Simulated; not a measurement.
# B2Lu, a composed functional: a self-consistent calculation at fixed positions

Program: an electronic-structure code (development build), plane waves with its own PAW datasets. The cell is a known structure type with other elements put in, at an estimated volume, with no exact symmetry. It was generated, and needn't be a real material.

## Input

Lengths are in Å, energies in eV and positions fractional. Keys for the starting density, mixing and convergence are left out.

```yaml
crystal:
  lattice:
    - [3.30251395, -0.02788783, -0.05255195]
    - [-1.67540868, 2.76093614, 0.04942607]
    - [-0.0600341, 0.03053737, 3.78487891]
  atoms:
    - { symbol: B, position: [0.332204, 0.657093, 0.496908] }
    - { symbol: B, position: [0.710148, 0.310963, 0.463515] }
    - { symbol: Lu, position: [0.973451, 0.9276, 0.981153] }
kpoints:
  mp_grid: { grid: [6, 7, 5], shift: [0.0, 0.0, 0.5] }
magnetization:
  spin_polarized: false
scf:
  occupations: { method: fermi_dirac, width: 0.0241 }
  lower_state_search: "off"
hamiltonian:
  pseudopotentials: { kind: paw }
  xc: { exchange: b88, correlation: lda }
basis:
  ecutwfc: 420
```

## Result

- Free energy: -15172.1479 eV per cell, -5057.3826 eV per atom (its zero depends on the PAW datasets)
- Energy extrapolated to zero smearing: -15172.1466 eV per cell
- Valence electrons: 31
- k-points at the start of the run: 106
- Spin: not polarised

Electrons near each atom are the smooth valence density's integral over a sphere (radii in Å: B 1.15, Lu 1.40). The spheres may overlap, only waves up to 11 Å⁻¹ are summed, and the values aren't ionic charges.

| Atom | Electrons |
|---|---|
| B 1 | 3.11 |
| B 2 | 3.12 |
| Lu 3 | 23.19 |

Long-wave Fourier components of the smooth valence density, as the integral over the cell of the density times exp(-iG·r), in electrons:

| h k l | d, Å | Re | Im |
|---|---|---|---|
| 0 0 1 | 3.783 | 15.5 | 1.82 |
| 1 -1 0 | 2.851 | 14.3 | -4.34 |
| 1 0 0 | 2.808 | 15.3 | 2.90 |
| 0 1 0 | 2.746 | 13.5 | 7.06 |
| 1 -1 -1 | 2.317 | 14.5 | -6.15 |
| 1 0 -1 | 2.275 | 14.6 | 0.56 |
| 0 1 1 | 2.240 | 12.3 | 7.71 |
| 1 -1 1 | 2.239 | 14.6 | -2.45 |
| 1 0 1 | 2.235 | 14.1 | 3.90 |
| 0 1 -1 | 2.206 | 13.9 | 4.51 |
| 0 0 2 | 1.891 | 12.2 | 2.95 |
| 2 -1 0 | 1.651 | 10.1 | -1.31 |
| 1 -2 0 | 1.613 | 7.28 | -6.54 |
| 1 -1 -2 | 1.603 | 8.02 | -4.66 |

This state isn't known to be the ground state.
